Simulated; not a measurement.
# Au2Cd3Ce3, a composed functional: a self-consistent calculation at fixed positions

Program: an electronic-structure code (development build), plane waves with its own PAW datasets. The cell is a crystal's, with a point defect. It was generated, and needn't be a real material.

## Input

Lengths are in Å, energies in eV and positions fractional. Keys for the starting density, mixing and convergence are left out.

```yaml
crystal:
  lattice:
    - [8.000768, 0.047103, 0.011784]
    - [-3.959592, 6.922696, 0.001476]
    - [0.006171, 0.004456, 4.247069]
  atoms:
    - { symbol: Au, position: [0.031876, 0.019613, 0.966969] }
    - { symbol: Cd, position: [0.733067, 0.994133, 0.47643] }
    - { symbol: Cd, position: [0.253252, 0.241296, 0.527609] }
    - { symbol: Cd, position: [0.969633, 0.749347, 0.428394] }
    - { symbol: Au, position: [0.651113, 0.329986, 0.462737] }
    - { symbol: Ce, position: [0.398277, 0.997299, 0.054679] }
    - { symbol: Ce, position: [0.622996, 0.614942, 0.015982] }
    - { symbol: Ce, position: [0.000377, 0.423744, 0.971575] }
kpoints:
  mp_grid: { grid: [3, 3, 4], shift: [0.0, 0.5, 0.5] }
magnetization:
  spin_polarized: false
scf:
  occupations: { method: fermi_dirac }
  lower_state_search: standard
hamiltonian:
  pseudopotentials: { kind: paw }
  xc: { exchange: r2scan, correlation: pbe }
basis:
  ecutwfc: 500
```

## Result

- Free energy: -70894.6576 eV per cell, -8861.8322 eV per atom (its zero depends on the PAW datasets)
- Energy extrapolated to zero smearing: -70894.2636 eV per cell
- Valence electrons: 134
- k-points at the start of the run: 18
- Spin: not polarised

Electrons near each atom are the smooth valence density's integral over a sphere (radii in Å: Au 1.40, Cd 1.40, Ce 1.40). The spheres may overlap, only waves up to 11 Å⁻¹ are summed, and the values aren't ionic charges.

| Atom | Electrons |
|---|---|
| Au 1 | 17.93 |
| Cd 2 | 18.72 |
| Cd 3 | 18.80 |
| Cd 4 | 18.82 |
| Au 5 | 17.89 |
| Ce 6 | 9.23 |
| Ce 7 | 9.22 |
| Ce 8 | 9.17 |

Long-wave Fourier components of the smooth valence density, as its integral over the cell times exp(-iG·r), in electrons:

| h k l | d, Å | Re | Im |
|---|---|---|---|
| 1 0 0 | 6.968 | 17.5 | 15.0 |
| 0 1 0 | 6.946 | 21.9 | -14.4 |
| 1 -1 0 | 6.898 | 23.4 | -19.7 |
| 0 0 1 | 4.247 | -25.9 | -8.95 |
| 1 1 0 | 4.028 | -3.88 | 14.0 |
| 2 -1 0 | 4.000 | 8.46 | -20.4 |
| 1 -2 0 | 3.987 | 7.91 | 16.8 |
| 1 0 1 | 3.632 | 15.0 | -13.6 |
| 0 1 1 | 3.627 | 7.76 | 11.5 |
| 1 0 -1 | 3.621 | -1.89 | -16.4 |
| 0 1 -1 | 3.620 | -7.74 | 11.9 |
| 1 -1 1 | 3.619 | -9.40 | 15.2 |
| 1 -1 -1 | 3.614 | 7.31 | 3.60 |
| 2 0 0 | 3.484 | -0.32 | -15.0 |

This state isn't known to be the ground state.
